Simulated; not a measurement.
# Cs2Sm2S2, PBE: a self-consistent calculation at fixed positions

Program: an electronic-structure code (development build), plane waves with its own PAW datasets. The cell is a known structure type with other elements put in, at an estimated volume. It was generated, and needn't be a real material.

## Input

Lengths are in Å, energies in eV and positions fractional. Keys for the starting density, mixing and convergence are left out.

```yaml
crystal:
  lattice:
    - [4.93915322, 0.0, 0.0]
    - [0.0, 4.93915322, 0.0]
    - [0.0, 0.0, 7.9503962]
  atoms:
    - { symbol: Cs, position: [0.0, 0.5, 0.6493] }
    - { symbol: Cs, position: [0.5, 0.0, 0.3507] }
    - { symbol: Sm, position: [0.0, 0.0, 0.0] }
    - { symbol: Sm, position: [0.5, 0.5, 0.0] }
    - { symbol: S, position: [0.0, 0.5, 0.2056] }
    - { symbol: S, position: [0.5, 0.0, 0.7944] }
kpoints:
  mp_grid: { grid: [4, 4, 3], shift: [0.5, 0.5, 0.0] }
magnetization:
  spin_polarized: true
scf:
  occupations: { method: fermi_dirac }
hamiltonian:
  pseudopotentials: { kind: paw }
  xc: pbe
basis:
  ecutwfc: 420
```

## Result

- Free energy: -29640.7310 eV per cell, -4940.1218 eV per atom (its zero depends on the PAW datasets)
- Energy extrapolated to zero smearing: -29640.5162 eV per cell
- Valence electrons: 62
- k-points at the start of the run: 6
- Spin: collinear
- Total spin moment of the cell: about 14.0 μB

Electrons near each atom are the smooth valence density's integral over a sphere (radii in Å: Cs 1.40, Sm 1.40, S 1.32). The spheres may overlap, only waves up to 11 Å⁻¹ are summed, and the values aren't ionic charges. The spin moments are the program's own, from other spheres that don't overlap.

| Atom | Electrons | Spin moment, μB |
|---|---|---|
| Cs 1 | 6.71 | 0.11 |
| Cs 2 | 6.71 | 0.11 |
| Sm 3 | 13.89 | 5.98 |
| Sm 4 | 13.89 | 5.98 |
| S 5 | 5.31 | -0.03 |
| S 6 | 5.31 | -0.03 |

Long-wave Fourier components of the smooth valence density, as its integral over the cell times exp(-iG·r), in electrons:

| h k l | d, Å | Re | Im |
|---|---|---|---|
| 0 0 1 | 7.950 | 23.0 | 0.00 |
| 0 0 2 | 3.975 | 12.7 | 0.00 |
| 1 1 0 | 3.493 | 5.40 | 0.00 |
| 1 -1 0 | 3.493 | 5.40 | 0.00 |
| 1 1 1 | 3.198 | 21.0 | 0.00 |
| 1 1 -1 | 3.198 | 21.0 | 0.00 |
| 1 -1 1 | 3.198 | 21.0 | 0.00 |
| 1 -1 -1 | 3.198 | 21.0 | 0.00 |
| 0 1 2 | 3.097 | 0.00 | 8.98 |
| 0 1 -2 | 3.097 | 0.00 | -8.98 |
| 1 0 2 | 3.097 | 0.00 | -8.98 |
| 1 0 -2 | 3.097 | 0.00 | 8.98 |
| 0 0 3 | 2.650 | 16.9 | 0.00 |
| 1 1 2 | 2.624 | 20.0 | 0.00 |

This state isn't known to be the ground state. An open f shell has many self-consistent states, and a run often ends in a higher one.
